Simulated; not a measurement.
# ReZnSr2O6, PBEsol +U: a self-consistent calculation at fixed positions

Program: an electronic-structure code (development build), plane waves with its own PAW datasets. The cell is a known structure type with other elements put in, at an estimated volume. It was generated, and needn't be a real material.

## Input

Lengths are in Å, energies in eV and positions fractional. Keys for the starting density, mixing and convergence are left out.

```yaml
crystal:
  lattice:
    - [0.0, 4.00221224, 4.00221224]
    - [4.00221224, 0.0, 4.00221224]
    - [4.00221224, 4.00221224, 0.0]
  symmetry: { detect: false, time_reversal: true }
  atoms:
    - { symbol: Re, position: [0.0, 0.0, 0.0], spin: 1.0 }
    - { symbol: Zn, position: [0.5, 0.5, 0.5] }
    - { symbol: Sr, position: [0.25, 0.25, 0.25] }
    - { symbol: Sr, position: [0.75, 0.75, 0.75] }
    - { symbol: O, position: [0.76485352, 0.23514648, 0.23514648] }
    - { symbol: O, position: [0.23514648, 0.76485352, 0.76485352] }
    - { symbol: O, position: [0.23514648, 0.76485352, 0.23514648] }
    - { symbol: O, position: [0.76485352, 0.23514648, 0.76485352] }
    - { symbol: O, position: [0.23514648, 0.23514648, 0.76485352] }
    - { symbol: O, position: [0.76485352, 0.76485352, 0.23514648] }
kpoints:
  mp_grid: { grid: [4, 4, 4], shift: [0.0, 0.0, 0.0] }
magnetization:
  spin_polarized: true
scf:
  occupations: { method: fermi_dirac }
  lower_state_search: "off"
hamiltonian:
  pseudopotentials: { kind: paw }
  xc: pbesol
  hubbard:
    projectors: all-electron-ortho-atomic
    sites: [{ l: d, u_eff: 2.06, site: 0 }]
basis:
  ecutwfc: 420
```

## Result

- Free energy: -24371.9785 eV per cell, -2437.1978 eV per atom (its zero depends on the PAW datasets)
- Energy extrapolated to zero smearing: -24371.9260 eV per cell
- Valence electrons: 83
- k-points at the start of the run: 36
- Spin: collinear
- Total spin moment of the cell: about -1.0 μB

Electrons near each atom are the smooth valence density's integral over a sphere (radii in Å: Re 1.40, Zn 1.40, Sr 1.40, O 0.95). The spheres may overlap, only waves up to 11 Å⁻¹ are summed, and the values aren't ionic charges. The spin moments are the program's own, from other spheres that don't overlap.

| Atom | Electrons | Spin moment, μB |
|---|---|---|
| Re 1 | 15.10 | -0.44 |
| Zn 2 | 11.48 | -0.01 |
| Sr 3 | 7.98 | -0.01 |
| Sr 4 | 7.98 | -0.01 |
| O 5 | 5.73 | -0.01 |
| O 6 | 5.73 | -0.01 |
| O 7 | 5.73 | -0.01 |
| O 8 | 5.73 | -0.01 |
| O 9 | 5.73 | -0.01 |
| O 10 | 5.73 | -0.01 |

Eigenvalues of the Hubbard occupation matrices (spin up; spin down):

- Re 1 5d: 0.39 0.39 0.39 0.42 0.42; 0.44 0.44 0.63 0.63 0.63

Long-wave Fourier components of the smooth valence density, as its integral over the cell times exp(-iG·r), in electrons:

| h k l | d, Å | Re | Im |
|---|---|---|---|
| 0 0 1 | 4.621 | 4.08 | 0.00 |
| 0 1 0 | 4.621 | 4.08 | 0.00 |
| 1 0 0 | 4.621 | 4.08 | 0.00 |
| 1 1 1 | 4.621 | 4.08 | 0.00 |
| 0 1 1 | 4.002 | 17.9 | 0.00 |
| 1 0 1 | 4.002 | 17.9 | 0.00 |
| 1 1 0 | 4.002 | 17.9 | 0.00 |
| 0 1 -1 | 2.830 | 15.9 | 0.00 |
| 1 0 -1 | 2.830 | 15.9 | 0.00 |
| 1 1 2 | 2.830 | 15.9 | 0.00 |
| 1 2 1 | 2.830 | 15.9 | 0.00 |
| 1 -1 0 | 2.830 | 15.9 | 0.00 |
| 2 1 1 | 2.830 | 15.9 | 0.00 |
| 0 1 2 | 2.413 | -1.93 | 0.00 |

This state isn't known to be the ground state.
